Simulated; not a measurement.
# Si2LuOs2, revPBE: a self-consistent calculation at fixed positions

Program: an electronic-structure code (development build), plane waves with its own PAW datasets. The cell is a known structure type with other elements put in, then strained and with its atoms displaced. It was generated, and needn't be a real material.

## Input

Lengths are in Å, energies in eV and positions fractional. Keys for the starting density, mixing and convergence are left out.

```yaml
crystal:
  lattice:
    - [0.023364, 4.149982, 0.095145]
    - [4.224241, 0.023364, -0.166867]
    - [2.326289, 1.971219, -4.973823]
  atoms:
    - { symbol: Si, position: [0.404207, 0.38302, 0.245284] }
    - { symbol: Si, position: [0.595952, 0.59101, 0.746394] }
    - { symbol: Lu, position: [0.044112, 0.016369, 0.993025] }
    - { symbol: Os, position: [0.786738, 0.249644, 0.501276] }
    - { symbol: Os, position: [0.28428, 0.753746, 0.519995] }
kpoints:
  mp_grid: { grid: [5, 5, 4], shift: [0.0, 0.0, 0.5] }
magnetization:
  spin_polarized: false
scf:
  occupations: { method: fermi_dirac }
  lower_state_search: "off"
hamiltonian:
  pseudopotentials: { kind: paw }
  xc: revpbe
basis:
  ecutwfc: 420
```

## Result

- Free energy: -38806.8462 eV per cell, -7761.3692 eV per atom (its zero depends on the PAW datasets)
- Energy extrapolated to zero smearing: -38806.7932 eV per cell
- Valence electrons: 65
- k-points at the start of the run: 50
- Spin: not polarised

Electrons near each atom are the smooth valence density's integral over a sphere (radii in Å: Si 1.40, Lu 1.40, Os 1.40). The spheres may overlap, only waves up to 11 Å⁻¹ are summed, and the values aren't ionic charges.

| Atom | Electrons |
|---|---|
| Si 1 | 3.88 |
| Si 2 | 4.47 |
| Lu 3 | 22.78 |
| Os 4 | 15.01 |
| Os 5 | 15.20 |

Long-wave Fourier components of the smooth valence density, as its integral over the cell times exp(-iG·r), in electrons:

| h k l | d, Å | Re | Im |
|---|---|---|---|
| 0 0 1 | 4.922 | -4.46 | 2.68 |
| 0 1 1 | 3.992 | 15.6 | -1.32 |
| 1 0 0 | 3.887 | 15.8 | -5.40 |
| 0 1 0 | 3.765 | 16.5 | -2.19 |
| 1 0 1 | 3.759 | 17.8 | -4.85 |
| 1 1 1 | 2.976 | 0.88 | 0.04 |
| 1 -1 0 | 2.935 | 1.30 | 0.70 |
| 0 1 2 | 2.697 | 19.4 | -0.36 |
| 1 0 -1 | 2.634 | 14.7 | -4.79 |
| 1 -1 -1 | 2.626 | 30.9 | -5.72 |
| 1 1 2 | 2.574 | 28.5 | -10.0 |
| 1 1 0 | 2.521 | 28.9 | -9.10 |
| 1 0 2 | 2.516 | 14.3 | -2.21 |
| 0 1 -1 | 2.493 | 16.4 | -2.15 |

This state isn't known to be the ground state.
